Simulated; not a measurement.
# F6Pd2, a composed functional: a self-consistent calculation at fixed positions

Program: an electronic-structure code (development build), plane waves with its own PAW datasets. The cell is strained, with displaced atoms. It was generated, and needn't be a real material.

## Input

Lengths are in Å, energies in eV and positions fractional. Keys for the starting density, mixing and convergence are left out.

```yaml
crystal:
  lattice:
    - [2.32982, -1.663676, -4.296032]
    - [0.13525, 2.842283, -4.228721]
    - [3.060177, 1.690352, 4.133941]
  atoms:
    - { symbol: F, position: [0.906651, 0.565908, 0.762969] }
    - { symbol: F, position: [0.245743, 0.926165, 0.735552] }
    - { symbol: F, position: [0.555968, 0.212725, 0.744939] }
    - { symbol: F, position: [0.058633, 0.39191, 0.204755] }
    - { symbol: F, position: [0.744031, 0.094453, 0.255545] }
    - { symbol: F, position: [0.453927, 0.711261, 0.226231] }
    - { symbol: Pd, position: [0.004529, 0.980908, 0.967276] }
    - { symbol: Pd, position: [0.538934, 0.523407, 0.546578] }
kpoints:
  mp_grid: { grid: [4, 4, 4], shift: [0.5, 0.0, 0.5] }
magnetization:
  spin_polarized: false
scf:
  occupations: { method: methfessel_paxton, width: 0.0833 }
  lower_state_search: "off"
hamiltonian:
  pseudopotentials: { kind: paw }
  xc:
    exchange: { pbe: { weight: 1.0, kappa: 1.101, mu: 0.2139 } }
    correlation: pbesol
basis:
  ecutwfc: 420
```

## Result

- Free energy: -18816.6267 eV per cell, -2352.0783 eV per atom (its zero depends on the PAW datasets)
- Energy extrapolated to zero smearing: -18816.6264 eV per cell
- Valence electrons: 78
- k-points at the start of the run: 32
- Spin: not polarised

Electrons near each atom are the smooth valence density's integral over a sphere (radii in Å: F 0.96, Pd 1.40). The spheres may overlap, only waves up to 11 Å⁻¹ are summed, and the values aren't ionic charges.

| Atom | Electrons |
|---|---|
| F 1 | 6.77 |
| F 2 | 6.68 |
| F 3 | 6.63 |
| F 4 | 6.61 |
| F 5 | 6.60 |
| F 6 | 6.62 |
| Pd 7 | 17.23 |
| Pd 8 | 17.51 |

Long-wave Fourier components of the smooth valence density, as the integral over the cell of the density times exp(-iG·r), in electrons:

| h k l | d, Å | Re | Im |
|---|---|---|---|
| 0 0 1 | 4.586 | 2.55 | 7.21 |
| 1 1 -1 | 4.224 | -0.60 | 1.63 |
| 0 1 0 | 4.198 | 0.22 | 1.52 |
| 1 0 0 | 4.161 | -0.52 | 4.52 |
| 1 1 0 | 3.794 | 23.5 | -6.10 |
| 1 0 -1 | 3.748 | 24.3 | -2.77 |
| 0 1 -1 | 3.593 | 23.2 | -1.36 |
| 0 1 1 | 2.762 | 17.0 | 0.78 |
| 1 1 -2 | 2.694 | 23.8 | -0.59 |
| 1 0 1 | 2.678 | 22.6 | -3.77 |
| 2 1 -1 | 2.581 | 1.64 | -6.78 |
| 1 2 -1 | 2.545 | 7.82 | -3.74 |
| 1 -1 0 | 2.504 | 6.61 | -1.99 |
| 1 1 1 | 2.370 | -1.05 | 5.30 |

This state isn't known to be the ground state.
